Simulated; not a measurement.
# Tb2Cl2O4H4, PBE: a self-consistent calculation at fixed positions

Program: an electronic-structure code (development build), plane waves with its own PAW datasets. The cell matches entry 4315693 of the Crystallography Open Database, at 1.042 times its volume per atom.

## Input

Lengths are in Å, energies in eV and positions fractional. Keys for the starting density, mixing and convergence are left out.

```yaml
crystal:
  lattice:
    - [6.237324, 0.0, 0.0]
    - [0.0, 3.760401, 0.0]
    - [-2.339998, 0.0, 6.333309]
  atoms:
    - { symbol: Tb, position: [0.29844, 0.25, 0.1233] }
    - { symbol: Tb, position: [0.70156, 0.75, 0.8767] }
    - { symbol: Cl, position: [0.2416, 0.75, 0.4347] }
    - { symbol: Cl, position: [0.7584, 0.25, 0.5653] }
    - { symbol: O, position: [0.1009, 0.75, 0.9135] }
    - { symbol: O, position: [0.8991, 0.25, 0.0865] }
    - { symbol: H, position: [0.1189, 0.75, 0.773] }
    - { symbol: H, position: [0.8811, 0.25, 0.227] }
    - { symbol: O, position: [0.5619, 0.75, 0.1646] }
    - { symbol: O, position: [0.4381, 0.25, 0.8354] }
    - { symbol: H, position: [0.687, 0.75, 0.3042] }
    - { symbol: H, position: [0.313, 0.25, 0.6958] }
kpoints:
  mp_grid: { grid: [3, 5, 3], shift: [0.5, 0.5, 0.0] }
magnetization:
  spin_polarized: false
scf:
  occupations: { method: fermi_dirac }
  lower_state_search: "off"
hamiltonian:
  pseudopotentials: { kind: paw }
  xc: pbe
basis:
  ecutwfc: 420
```

## Result

- Free energy: -24382.4430 eV per cell, -2031.8702 eV per atom (its zero depends on the PAW datasets)
- Energy extrapolated to zero smearing: -24381.6291 eV per cell
- Valence electrons: 80
- k-points at the start of the run: 15
- Spin: not polarised

Electrons near each atom are the smooth valence density's integral over a sphere (radii in Å: Tb 1.40, Cl 1.28, O 0.95, H 0.66). The spheres may overlap, only waves up to 11 Å⁻¹ are summed, and the values aren't ionic charges.

| Atom | Electrons |
|---|---|
| Tb 1 | 16.71 |
| Tb 2 | 16.71 |
| Cl 3 | 6.22 |
| Cl 4 | 6.22 |
| O 5 | 5.83 |
| O 6 | 5.83 |
| H 7 | 0.99 |
| H 8 | 0.99 |
| O 9 | 5.82 |
| O 10 | 5.82 |
| H 11 | 0.99 |
| H 12 | 0.99 |

Long-wave Fourier components of the smooth valence density, as its integral over the cell times exp(-iG·r), in electrons:

| h k l | d, Å | Re | Im |
|---|---|---|---|
| 0 0 1 | 6.333 | 27.7 | 0.00 |
| 1 0 0 | 5.851 | -9.82 | 0.00 |
| 1 0 -1 | 5.312 | 11.5 | 0.00 |
| 1 0 1 | 3.705 | -16.8 | 0.00 |
| 1 0 -2 | 3.305 | 17.4 | 0.00 |
| 0 1 1 | 3.233 | -10.7 | 0.00 |
| 0 1 -1 | 3.233 | 10.7 | 0.00 |
| 0 0 2 | 3.167 | 3.80 | 0.00 |
| 1 1 0 | 3.163 | -13.6 | 0.00 |
| 1 -1 0 | 3.163 | 13.6 | 0.00 |
| 2 0 -1 | 3.095 | -9.67 | 0.00 |
| 1 1 -1 | 3.069 | -12.2 | 0.00 |
| 1 -1 -1 | 3.069 | 12.2 | 0.00 |
| 2 0 0 | 2.925 | -17.0 | 0.00 |

This state isn't known to be the ground state.
